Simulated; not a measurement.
# Sr2Ti2O6, r2SCAN: a self-consistent calculation at fixed positions

Program: an electronic-structure code (development build), plane waves with its own PAW datasets. The cell matches entry 7212245 of the Crystallography Open Database, at 1.016 times its volume per atom.

## Input

Lengths are in Å, energies in eV and positions fractional. Keys for the starting density, mixing and convergence are left out.

```yaml
crystal:
  lattice:
    - [3.92591657, 3.92591657, 0.0]
    - [3.92591657, -3.92591657, 0.0]
    - [0.0, 0.0, 3.92591657]
  atoms:
    - { symbol: Sr, position: [0.0, 0.0, 0.0] }
    - { symbol: Sr, position: [0.5, 0.5, 0.0] }
    - { symbol: Ti, position: [0.0, 0.5, 0.5] }
    - { symbol: Ti, position: [0.5, 0.0, 0.5] }
    - { symbol: O, position: [0.25, 0.75, 0.5] }
    - { symbol: O, position: [0.75, 0.25, 0.5] }
    - { symbol: O, position: [0.25, 0.25, 0.5] }
    - { symbol: O, position: [0.75, 0.75, 0.5] }
    - { symbol: O, position: [0.0, 0.5, 0.0] }
    - { symbol: O, position: [0.5, 0.0, 0.0] }
kpoints:
  mp_grid: { grid: [3, 3, 5], shift: [0.0, 0.0, 0.0] }
magnetization:
  spin_polarized: true
scf:
  occupations: { method: fermi_dirac }
hamiltonian:
  pseudopotentials: { kind: paw }
  xc: r2scan
basis:
  ecutwfc: 500
```

## Result

- Free energy: -15549.4240 eV per cell, -1554.9424 eV per atom (its zero depends on the PAW datasets)
- Energy extrapolated to zero smearing: -15549.4240 eV per cell
- Valence electrons: 80
- k-points at the start of the run: 9
- Spin: collinear, with every site's spin moment under 0.01 μB

Electrons near each atom are the smooth valence density's integral over a sphere (radii in Å: Sr 1.40, Ti 1.40, O 0.95). The spheres may overlap, only waves up to 11 Å⁻¹ are summed, and the values aren't ionic charges.

| Atom | Electrons |
|---|---|
| Sr 1 | 8.03 |
| Sr 2 | 8.03 |
| Ti 3 | 11.92 |
| Ti 4 | 11.92 |
| O 5 | 5.77 |
| O 6 | 5.77 |
| O 7 | 5.77 |
| O 8 | 5.77 |
| O 9 | 5.77 |
| O 10 | 5.77 |

Long-wave Fourier components of the smooth valence density, as its integral over the cell times exp(-iG·r), in electrons:

| h k l | d, Å | Re | Im |
|---|---|---|---|
| 0 0 1 | 3.926 | -15.3 | 0.00 |
| 1 1 0 | 3.926 | -15.3 | 0.00 |
| 1 -1 0 | 3.926 | -15.3 | 0.00 |
| 0 2 0 | 2.776 | 13.1 | 0.00 |
| 1 1 1 | 2.776 | 13.1 | 0.00 |
| 1 1 -1 | 2.776 | 13.1 | 0.00 |
| 1 -1 1 | 2.776 | 13.1 | 0.00 |
| 1 -1 -1 | 2.776 | 13.1 | 0.00 |
| 2 0 0 | 2.776 | 13.1 | 0.00 |
| 0 2 1 | 2.267 | 16.5 | 0.00 |
| 0 2 -1 | 2.267 | 16.5 | 0.00 |
| 2 0 1 | 2.267 | 16.5 | 0.00 |
| 2 0 -1 | 2.267 | 16.5 | 0.00 |
| 0 0 2 | 1.963 | 31.5 | 0.00 |

This state isn't known to be the ground state.
